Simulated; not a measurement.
# Ga2S4, PBEsol with spin-orbit coupling: a self-consistent calculation at fixed positions

Program: an electronic-structure code (development build), plane waves with its own PAW datasets. The cell is a known structure type with other elements put in, at an estimated volume. It was generated, and needn't be a real material.

## Input

Lengths are in Å, energies in eV and positions fractional. Keys for the starting density, mixing and convergence are left out.

```yaml
crystal:
  lattice:
    - [1.554693, 2.692807, 0.0]
    - [-1.554693, 2.692807, 0.0]
    - [0.0, 0.0, 12.349873]
  atoms:
    - { symbol: Ga, position: [0.33333, 0.33334, 0.25] }
    - { symbol: Ga, position: [0.66666, 0.66667, 0.75] }
    - { symbol: S, position: [0.33333, 0.33334, 0.621] }
    - { symbol: S, position: [0.66666, 0.66667, 0.121] }
    - { symbol: S, position: [0.33333, 0.33334, 0.879] }
    - { symbol: S, position: [0.66667, 0.66667, 0.379] }
kpoints:
  mp_grid: { grid: [7, 7, 2], shift: [0.0, 0.0, 0.5] }
magnetization:
  noncollinear: true
  spin_orbit: true
scf:
  occupations: { method: fermi_dirac }
hamiltonian:
  pseudopotentials: { kind: paw_fr }
  xc: pbesol
basis:
  ecutwfc: 420
```

## Result

- Free energy: -11025.9512 eV per cell, -1837.6585 eV per atom (its zero depends on the PAW datasets)
- Energy extrapolated to zero smearing: -11025.8890 eV per cell
- Valence electrons: 50
- k-points at the start of the run: 8
- Spin: spinor wavefunctions, with every site's spin moment under 0.01 μB

Electrons near each atom are the smooth valence density's integral over a sphere (radii in Å: Ga 1.40, S 1.32). The spheres may overlap, only waves up to 11 Å⁻¹ are summed, and the values aren't ionic charges.

| Atom | Electrons |
|---|---|
| Ga 1 | 12.48 |
| Ga 2 | 12.48 |
| S 3 | 5.26 |
| S 4 | 5.26 |
| S 5 | 5.26 |
| S 6 | 5.26 |

Long-wave Fourier components of the smooth valence density, as its integral over the cell times exp(-iG·r), in electrons:

| h k l | d, Å | Re | Im |
|---|---|---|---|
| 0 0 2 | 6.175 | -22.3 | 0.00 |
| 0 0 4 | 3.087 | 7.60 | 0.00 |
| 1 1 0 | 2.693 | -12.8 | 0.00 |
| 0 1 0 | 2.693 | -12.8 | 0.00 |
| 1 0 0 | 2.693 | -12.8 | 0.00 |
| 1 1 1 | 2.631 | 9.68 | 0.00 |
| 1 1 -1 | 2.631 | -9.68 | 0.00 |
| 0 1 1 | 2.631 | -9.68 | 0.00 |
| 0 1 -1 | 2.631 | 9.68 | 0.00 |
| 1 0 1 | 2.631 | -9.68 | 0.00 |
| 1 0 -1 | 2.631 | 9.68 | 0.00 |
| 1 1 2 | 2.468 | 7.99 | 0.00 |
| 1 1 -2 | 2.468 | 7.99 | 0.00 |
| 0 1 2 | 2.468 | 7.99 | 0.00 |

This state isn't known to be the ground state.
